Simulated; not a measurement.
# Zn2Se2, PBE with spin-orbit coupling: a self-consistent calculation at fixed positions

Program: an electronic-structure code (development build), plane waves with its own PAW datasets. The cell is strained, with displaced atoms. It was generated, and needn't be a real material.

## Input

Lengths are in Å, energies in eV and positions fractional. Keys for the starting density, mixing and convergence are left out.

```yaml
crystal:
  lattice:
    - [2.0929, 3.430417, -0.045516]
    - [-2.012637, 3.384077, 0.023316]
    - [-0.112934, -0.021029, 6.784858]
  atoms:
    - { symbol: Zn, position: [0.277313, 0.411822, 0.045375] }
    - { symbol: Zn, position: [0.713719, 0.595316, 0.448557] }
    - { symbol: Se, position: [0.331293, 0.287794, 0.40136] }
    - { symbol: Se, position: [0.663473, 0.607884, 0.898558] }
kpoints:
  mp_grid: { grid: [5, 5, 3], shift: [0.0, 0.0, 0.5] }
magnetization:
  noncollinear: true
  spin_orbit: true
scf:
  occupations: { method: fermi_dirac }
hamiltonian:
  pseudopotentials: { kind: paw_fr }
  xc: pbe
basis:
  ecutwfc: 420
```

## Result

- Free energy: -17578.4905 eV per cell, -4394.6226 eV per atom (its zero depends on the PAW datasets)
- Energy extrapolated to zero smearing: -17578.4874 eV per cell
- Valence electrons: 56
- k-points at the start of the run: 38
- Spin: spinor wavefunctions, with every site's spin moment under 0.01 μB

Electrons near each atom are the smooth valence density's integral over a sphere (radii in Å: Zn 1.40, Se 1.40). The spheres may overlap, only waves up to 11 Å⁻¹ are summed, and the values aren't ionic charges.

| Atom | Electrons |
|---|---|
| Zn 1 | 11.35 |
| Zn 2 | 11.36 |
| Se 3 | 15.27 |
| Se 4 | 15.08 |

Long-wave Fourier components of the smooth valence density, as its integral over the cell times exp(-iG·r), in electrons:

| h k l | d, Å | Re | Im |
|---|---|---|---|
| 0 0 1 | 6.782 | 0.12 | -6.25 |
| 1 0 0 | 3.551 | -15.8 | -0.29 |
| 0 1 0 | 3.480 | -27.2 | -3.81 |
| 1 1 0 | 3.406 | -16.8 | -3.72 |
| 0 0 2 | 3.391 | 21.9 | 22.9 |
| 1 0 -1 | 3.188 | 11.5 | -1.08 |
| 0 1 1 | 3.128 | -15.3 | 6.28 |
| 1 0 1 | 3.106 | -10.8 | 0.42 |
| 0 1 -1 | 3.065 | 5.03 | 4.78 |
| 1 1 -1 | 3.051 | -5.30 | -5.59 |
| 1 1 1 | 3.037 | 15.8 | 5.83 |
| 1 0 -2 | 2.492 | 2.97 | 8.75 |
| 0 1 2 | 2.460 | -14.8 | -10.5 |
| 1 0 2 | 2.414 | -13.4 | -9.85 |

This state isn't known to be the ground state.
